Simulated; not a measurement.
# Pd5Te10, a composed functional: a self-consistent calculation at fixed positions

Program: an electronic-structure code (development build), plane waves with its own PAW datasets. The cell is a slab in vacuum. It was generated, and needn't be a real material.

## Input

Lengths are in Å, energies in eV and positions fractional. Keys for the starting density, mixing and convergence are left out.

```yaml
crystal:
  lattice:
    - [4.035458, 0.0, 0.0]
    - [2.037889, 6.308094, 0.0]
    - [0.0, 0.0, 30.83657465]
  atoms:
    - { symbol: Pd, position: [0.273347, 0.275316, 0.33996464] }
    - { symbol: Pd, position: [0.624759, 0.583715, 0.43964107] }
    - { symbol: Pd, position: [0.963004, 0.884676, 0.52529411] }
    - { symbol: Pd, position: [0.415385, 0.210602, 0.62199444] }
    - { symbol: Pd, position: [0.669727, 0.544212, 0.7243533] }
    - { symbol: Te, position: [0.549174, 0.874509, 0.30883213] }
    - { symbol: Te, position: [0.833734, 0.179142, 0.40004183] }
    - { symbol: Te, position: [0.161142, 0.49317, 0.48721243] }
    - { symbol: Te, position: [0.510091, 0.826443, 0.58260035] }
    - { symbol: Te, position: [0.919298, 0.144052, 0.68286203] }
    - { symbol: Te, position: [0.797304, 0.335048, 0.2756467] }
    - { symbol: Te, position: [0.102757, 0.65842, 0.37830838] }
    - { symbol: Te, position: [0.502842, 0.932993, 0.46882112] }
    - { symbol: Te, position: [0.835712, 0.272786, 0.5789856] }
    - { symbol: Te, position: [0.157766, 0.600691, 0.67159553] }
kpoints:
  mp_grid: { grid: [5, 3, 1], shift: [0.0, 0.0, 0.0] }
magnetization:
  spin_polarized: false
scf:
  occupations: { method: fermi_dirac }
  lower_state_search: "off"
hamiltonian:
  pseudopotentials: { kind: paw }
  xc: { exchange: { pbe: 0.48, slater: 0.52 }, correlation: lyp }
efield:
  axis: 3
  dipole_correction: true
  amplitude: -0.02
basis:
  ecutwfc: 420
```

## Result

- Free energy: -103037.0427 eV per cell, -6869.1362 eV per atom (its zero depends on the PAW datasets)
- Energy extrapolated to zero smearing: -103036.9014 eV per cell
- Valence electrons: 250
- k-points at the start of the run: 8
- Spin: not polarised

Electrons near each atom are the smooth valence density's integral over a sphere (radii in Å: Pd 1.40, Te 1.40). The spheres may overlap, only waves up to 11 Å⁻¹ are summed, and the values aren't ionic charges.

| Atom | Electrons |
|---|---|
| Pd 1 | 17.27 |
| Pd 2 | 17.65 |
| Pd 3 | 17.42 |
| Pd 4 | 17.63 |
| Pd 5 | 17.16 |
| Te 6 | 13.92 |
| Te 7 | 14.02 |
| Te 8 | 14.15 |
| Te 9 | 14.05 |
| Te 10 | 14.01 |
| Te 11 | 13.92 |
| Te 12 | 14.03 |
| Te 13 | 14.25 |
| Te 14 | 14.26 |
| Te 15 | 14.03 |

Long-wave Fourier components of the smooth valence density, as its integral over the cell times exp(-iG·r), in electrons:

| h k l | d, Å | Re | Im |
|---|---|---|---|
| 0 0 1 | 30.837 | -166 | -0.08 |
| 0 0 2 | 15.418 | 12.4 | 2.50 |
| 0 0 3 | 10.279 | 50.1 | -5.63 |
| 0 0 4 | 7.709 | -8.96 | 5.88 |
| 0 1 0 | 6.308 | -14.2 | -10.4 |
| 0 1 1 | 6.180 | -3.72 | -6.77 |
| 0 1 -1 | 6.180 | 3.00 | 3.02 |
| 0 0 5 | 6.167 | -27.3 | -3.66 |
| 0 1 2 | 5.838 | 9.98 | 14.0 |
| 0 1 -2 | 5.838 | 27.3 | 34.7 |
| 0 1 3 | 5.376 | 10.6 | -2.80 |
| 0 1 -3 | 5.376 | -29.4 | -65.3 |
| 0 0 6 | 5.139 | 5.84 | 4.09 |
| 0 1 4 | 4.882 | -20.7 | -2.66 |

This state isn't known to be the ground state.
